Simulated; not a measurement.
# Cs4Cl9LiY, a composed functional: a self-consistent calculation at fixed positions

Program: an electronic-structure code (development build), plane waves with its own PAW datasets. The system is an isolated atom, molecule or cluster in a periodic box.

## Input

Lengths are in Å, energies in eV and positions fractional. Keys for the starting density, mixing and convergence are left out.

```yaml
crystal:
  lattice:
    - [12.962062, 0.0, 0.0]
    - [0.0, 12.962062, 0.0]
    - [0.0, 0.0, 12.962062]
  atoms:
    - { symbol: Cs, position: [0.500364104, 0.302117344, 0.302117344] }
    - { symbol: Cl, position: [0.69824676, 0.5, 0.30175324] }
    - { symbol: Cl, position: [0.69824676, 0.30175324, 0.5] }
    - { symbol: Cl, position: [0.302481448, 0.302481448, 0.5] }
    - { symbol: Cl, position: [0.5, 0.5, 0.5] }
    - { symbol: Cl, position: [0.302481448, 0.697518552, 0.5] }
    - { symbol: Cl, position: [0.302481448, 0.5, 0.302481448] }
    - { symbol: Cl, position: [0.302481448, 0.5, 0.697518552] }
    - { symbol: Li, position: [0.302481448, 0.5, 0.5] }
    - { symbol: Cs, position: [0.500364104, 0.697882656, 0.697882656] }
    - { symbol: Cl, position: [0.69824676, 0.69824676, 0.5] }
    - { symbol: Cs, position: [0.500364104, 0.697882656, 0.302117344] }
    - { symbol: Cl, position: [0.69824676, 0.5, 0.69824676] }
    - { symbol: Cs, position: [0.500364104, 0.302117344, 0.697882656] }
    - { symbol: "Y", position: [0.69824676, 0.5, 0.5] }
kpoints:
  mp_grid: { grid: [1, 1, 1], shift: [0.0, 0.0, 0.0] }
magnetization:
  spin_polarized: true
scf:
  occupations: { method: fermi_dirac }
hamiltonian:
  pseudopotentials: { kind: paw }
  xc: { exchange: r2scan, correlation: pbesol }
basis:
  ecutwfc: 500
```

## Result

- Free energy: -36664.2206 eV per cell, -2444.2814 eV per atom (its zero depends on the PAW datasets)
- Energy extrapolated to zero smearing: -36664.1144 eV per cell
- Valence electrons: 113
- k-points at the start of the run: 1
- Spin: collinear
- Total spin moment of the cell: about -0.9 μB

Electrons near each atom are the smooth valence density's integral over a sphere (radii in Å: Cs 1.40, Cl 1.28, Li 1.40, Y 1.40). The spheres may overlap, only waves up to 11 Å⁻¹ are summed, and the values aren't ionic charges. The spin moments are the program's own, from other spheres that don't overlap.

| Atom | Electrons | Spin moment, μB |
|---|---|---|
| Cs 1 | 6.68 | 0.00 |
| Cl 2 | 6.28 | 0.00 |
| Cl 3 | 6.28 | 0.00 |
| Cl 4 | 6.14 | -0.18 |
| Cl 5 | 6.29 | 0.00 |
| Cl 6 | 6.14 | -0.18 |
| Cl 7 | 6.14 | -0.18 |
| Cl 8 | 6.14 | -0.18 |
| Li 9 | 2.54 | 0.00 |
| Cs 10 | 6.68 | 0.00 |
| Cl 11 | 6.28 | 0.00 |
| Cs 12 | 6.68 | 0.00 |
| Cl 13 | 6.28 | 0.00 |
| Cs 14 | 6.68 | 0.00 |
| Y 15 | 8.82 | 0.00 |

Long-wave Fourier components of the smooth valence density, as its integral over the cell times exp(-iG·r), in electrons:

| h k l | d, Å | Re | Im |
|---|---|---|---|
| 0 0 1 | 12.962 | -67.3 | 0.00 |
| 0 1 0 | 12.962 | -67.3 | 0.00 |
| 1 0 0 | 12.962 | -61.0 | 6.91 |
| 0 1 1 | 9.166 | 39.2 | 0.00 |
| 0 1 -1 | 9.166 | 39.2 | 0.00 |
| 1 0 1 | 9.166 | 32.1 | -6.50 |
| 1 0 -1 | 9.166 | 32.1 | -6.50 |
| 1 1 0 | 9.166 | 32.1 | -6.50 |
| 1 -1 0 | 9.166 | 32.1 | -6.50 |
| 1 1 1 | 7.484 | -18.7 | 6.17 |
| 1 1 -1 | 7.484 | -18.7 | 6.17 |
| 1 -1 1 | 7.484 | -18.7 | 6.17 |
| 1 -1 -1 | 7.484 | -18.7 | 6.17 |
| 0 0 2 | 6.481 | 1.15 | 0.00 |

This state isn't known to be the ground state.
